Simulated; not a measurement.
# P2Sc2, PBE: a self-consistent calculation at fixed positions

Program: an electronic-structure code (development build), plane waves with its own PAW datasets. The cell is strained, with displaced atoms. It was generated, and needn't be a real material.

## Input

Lengths are in Å, energies in eV and positions fractional. Keys for the starting density, mixing and convergence are left out.

```yaml
crystal:
  lattice:
    - [-2.792908, 5.522697, 2.782822]
    - [2.769111, 0.002977, 2.753072]
    - [2.755402, 2.734253, 0.016686]
  atoms:
    - { symbol: P, position: [0.249785, 0.728022, 0.530554] }
    - { symbol: P, position: [0.761362, 0.272302, 0.483873] }
    - { symbol: Sc, position: [0.007451, 0.972317, 0.007346] }
    - { symbol: Sc, position: [0.470207, 0.43416, 0.058362] }
kpoints:
  mp_grid: { grid: [3, 5, 6], shift: [0.5, 0.0, 0.0] }
magnetization:
  spin_polarized: false
scf:
  occupations: { method: fermi_dirac }
  lower_state_search: "off"
hamiltonian:
  pseudopotentials: { kind: paw }
  xc: pbe
basis:
  ecutwfc: 420
```

## Result

- Free energy: -5788.5115 eV per cell, -1447.1279 eV per atom (its zero depends on the PAW datasets)
- Energy extrapolated to zero smearing: -5788.5022 eV per cell
- Valence electrons: 32
- k-points at the start of the run: 46
- Spin: not polarised

Electrons near each atom are the smooth valence density's integral over a sphere (radii in Å: P 1.39, Sc 1.40). The spheres may overlap, only waves up to 11 Å⁻¹ are summed, and the values aren't ionic charges.

| Atom | Electrons |
|---|---|
| P 1 | 4.65 |
| P 2 | 4.46 |
| Sc 3 | 9.47 |
| Sc 4 | 9.44 |

Long-wave Fourier components of the smooth valence density, as the integral over the cell of the density times exp(-iG·r), in electrons:

| h k l | d, Å | Re | Im |
|---|---|---|---|
| 1 0 0 | 6.407 | 0.46 | -2.17 |
| 0 1 1 | 3.330 | -0.08 | 0.53 |
| 0 1 0 | 3.313 | -0.14 | -1.53 |
| 1 0 1 | 3.297 | 0.60 | 0.57 |
| 2 0 0 | 3.203 | 8.55 | 2.14 |
| 1 1 1 | 3.185 | 8.82 | 2.45 |
| 1 -1 0 | 3.180 | 8.70 | -2.81 |
| 0 0 1 | 3.159 | 8.60 | -2.49 |
| 1 -1 -1 | 2.768 | 14.5 | -0.16 |
| 1 1 0 | 2.752 | 13.4 | 3.88 |
| 2 0 1 | 2.747 | 14.4 | -1.10 |
| 2 -1 0 | 2.537 | -0.02 | -1.20 |
| 2 1 1 | 2.534 | 0.34 | -1.98 |
| 1 0 -1 | 2.523 | 0.39 | -2.82 |

This state isn't known to be the ground state.
